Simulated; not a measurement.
# Cu2O6C2H4, PBE: a self-consistent calculation at fixed positions

Program: an electronic-structure code (development build), plane waves with its own PAW datasets. The cell is a slab in vacuum. It was generated, and needn't be a real material.

## Input

Lengths are in Å, energies in eV and positions fractional. Keys for the starting density, mixing and convergence are left out.

```yaml
crystal:
  lattice:
    - [3.385943, 0.0, 0.0]
    - [-0.015734, 6.016228, 0.0]
    - [0.0, 0.0, 18.167971]
  atoms:
    - { symbol: Cu, position: [0.253067, 0.483612, 0.231949] }
    - { symbol: Cu, position: [0.24551, 0.983918, 0.230926] }
    - { symbol: O, position: [0.883033, 0.739697, 0.207107] }
    - { symbol: O, position: [0.624941, 0.233641, 0.254417] }
    - { symbol: O, position: [0.297177, 0.433767, 0.122478] }
    - { symbol: O, position: [0.210091, 0.918466, 0.338837] }
    - { symbol: O, position: [0.208228, 0.535262, 0.33873] }
    - { symbol: O, position: [0.293256, 0.056484, 0.122916] }
    - { symbol: C, position: [0.312642, 0.246475, 0.092224] }
    - { symbol: C, position: [0.18911, 0.724912, 0.370089] }
    - { symbol: H, position: [0.366329, 0.24561, 0.032028] }
    - { symbol: H, position: [0.567492, 0.746583, 0.029718] }
    - { symbol: H, position: [0.875428, 0.738008, 0.157847] }
    - { symbol: H, position: [0.624714, 0.229489, 0.302973] }
kpoints:
  mp_grid: { grid: [5, 3, 1], shift: [0.0, 0.5, 0.0] }
magnetization:
  spin_polarized: false
scf:
  occupations: { method: fermi_dirac }
  lower_state_search: "off"
hamiltonian:
  pseudopotentials: { kind: paw }
  xc: pbe
basis:
  ecutwfc: 420
```

## Result

- Free energy: -17211.4041 eV per cell, -1229.3860 eV per atom (its zero depends on the PAW datasets)
- Energy extrapolated to zero smearing: -17211.3002 eV per cell
- Valence electrons: 86
- k-points at the start of the run: 8
- Spin: not polarised

Electrons near each atom are the smooth valence density's integral over a sphere (radii in Å: Cu 1.40, O 0.95, C 1.06, H 0.66). The spheres may overlap, only waves up to 11 Å⁻¹ are summed, and the values aren't ionic charges.

| Atom | Electrons |
|---|---|
| Cu 1 | 18.66 |
| Cu 2 | 18.70 |
| O 3 | 5.88 |
| O 4 | 5.89 |
| O 5 | 5.94 |
| O 6 | 5.83 |
| O 7 | 5.87 |
| O 8 | 5.91 |
| C 9 | 5.51 |
| C 10 | 4.95 |
| H 11 | 0.85 |
| H 12 | 0.43 |
| H 13 | 1.26 |
| H 14 | 1.31 |

Long-wave Fourier components of the smooth valence density, as its integral over the cell times exp(-iG·r), in electrons:

| h k l | d, Å | Re | Im |
|---|---|---|---|
| 0 0 1 | 18.168 | 10.8 | -74.5 |
| 0 0 2 | 9.084 | -49.2 | -13.0 |
| 0 0 3 | 6.056 | -8.77 | 26.8 |
| 0 1 0 | 6.016 | -0.61 | -0.22 |
| 0 1 1 | 5.711 | 1.38 | -7.11 |
| 0 1 -1 | 5.711 | 0.07 | -7.99 |
| 0 1 2 | 5.016 | -9.07 | -3.12 |
| 0 1 -2 | 5.016 | 9.12 | -1.00 |
| 0 0 4 | 4.542 | 16.4 | 6.35 |
| 0 1 3 | 4.268 | -2.30 | 3.86 |
| 0 1 -3 | 4.268 | 0.57 | 2.98 |
| 0 0 5 | 3.634 | 9.96 | -15.8 |
| 0 1 4 | 3.625 | -4.32 | -1.95 |
| 0 1 -4 | 3.625 | 5.81 | -2.65 |

This state isn't known to be the ground state.
